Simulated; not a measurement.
# Ca2Ti4In4, PBE: a self-consistent calculation at fixed positions

Program: an electronic-structure code (development build), plane waves with its own PAW datasets. The cell is a known structure type with other elements put in, at an estimated volume. It was generated, and needn't be a real material.

## Input

Lengths are in Å, energies in eV and positions fractional. Keys for the starting density, mixing and convergence are left out.

```yaml
crystal:
  lattice:
    - [2.282915, 3.954127, 0.0]
    - [6.848745, -3.954127, 0.0]
    - [0.0, 0.0, 7.395647]
  atoms:
    - { symbol: Ca, position: [0.0, 0.0, 0.0] }
    - { symbol: Ca, position: [0.5, 0.5, 0.0] }
    - { symbol: Ti, position: [0.0, 0.3333, 0.6301], spin: 1.0 }
    - { symbol: Ti, position: [0.5, 0.8333, 0.6301], spin: 1.0 }
    - { symbol: Ti, position: [0.0, 0.6667, 0.3699], spin: -1.0 }
    - { symbol: Ti, position: [0.5, 0.1667, 0.3699], spin: -1.0 }
    - { symbol: In, position: [0.0, 0.3333, 0.2413] }
    - { symbol: In, position: [0.5, 0.8333, 0.2413] }
    - { symbol: In, position: [0.0, 0.6667, 0.7587] }
    - { symbol: In, position: [0.5, 0.1667, 0.7587] }
kpoints:
  mp_grid: { grid: [4, 3, 3], shift: [0.5, 0.0, 0.0] }
magnetization:
  spin_polarized: true
scf:
  occupations: { method: methfessel_paxton, width: 0.1174 }
hamiltonian:
  pseudopotentials: { kind: paw }
  xc: pbe
basis:
  ecutwfc: 420
```

## Result

- Free energy: -36020.2557 eV per cell, -3602.0256 eV per atom (its zero depends on the PAW datasets)
- Energy extrapolated to zero smearing: -36020.2577 eV per cell
- Valence electrons: 120
- k-points at the start of the run: 10
- Spin: collinear
- Total spin moment of the cell: about -3.3 μB

Electrons near each atom are the smooth valence density's integral over a sphere (radii in Å: Ca 1.40, Ti 1.40, In 1.40). The spheres may overlap, only waves up to 11 Å⁻¹ are summed, and the values aren't ionic charges. The spin moments are the program's own, from other spheres that don't overlap.

| Atom | Electrons | Spin moment, μB |
|---|---|---|
| Ca 1 | 8.42 | -0.01 |
| Ca 2 | 8.42 | -0.01 |
| Ti 3 | 10.62 | -0.61 |
| Ti 4 | 10.62 | -0.61 |
| Ti 5 | 10.62 | -0.61 |
| Ti 6 | 10.62 | -0.61 |
| In 7 | 11.67 | 0.00 |
| In 8 | 11.67 | 0.00 |
| In 9 | 11.67 | 0.00 |
| In 10 | 11.67 | 0.00 |

Long-wave Fourier components of the smooth valence density, as its integral over the cell times exp(-iG·r), in electrons:

| h k l | d, Å | Re | Im |
|---|---|---|---|
| 0 0 1 | 7.396 | -9.58 | 0.00 |
| 1 1 0 | 3.954 | -22.3 | 0.00 |
| 1 -1 0 | 3.954 | -22.3 | 0.00 |
| 0 2 0 | 3.954 | -22.3 | 0.00 |
| 0 0 2 | 3.698 | -24.5 | 0.00 |
| 1 1 1 | 3.487 | 13.3 | 0.00 |
| 1 1 -1 | 3.487 | 31.8 | 0.00 |
| 1 -1 1 | 3.487 | 31.8 | 0.00 |
| 1 -1 -1 | 3.487 | 13.3 | 0.00 |
| 0 2 1 | 3.487 | 31.8 | 0.00 |
| 0 2 -1 | 3.487 | 13.3 | 0.00 |
| 1 1 2 | 2.701 | -0.89 | 0.00 |
| 1 1 -2 | 2.701 | 49.9 | 0.00 |
| 1 -1 2 | 2.701 | 49.9 | 0.00 |

This state isn't known to be the ground state.
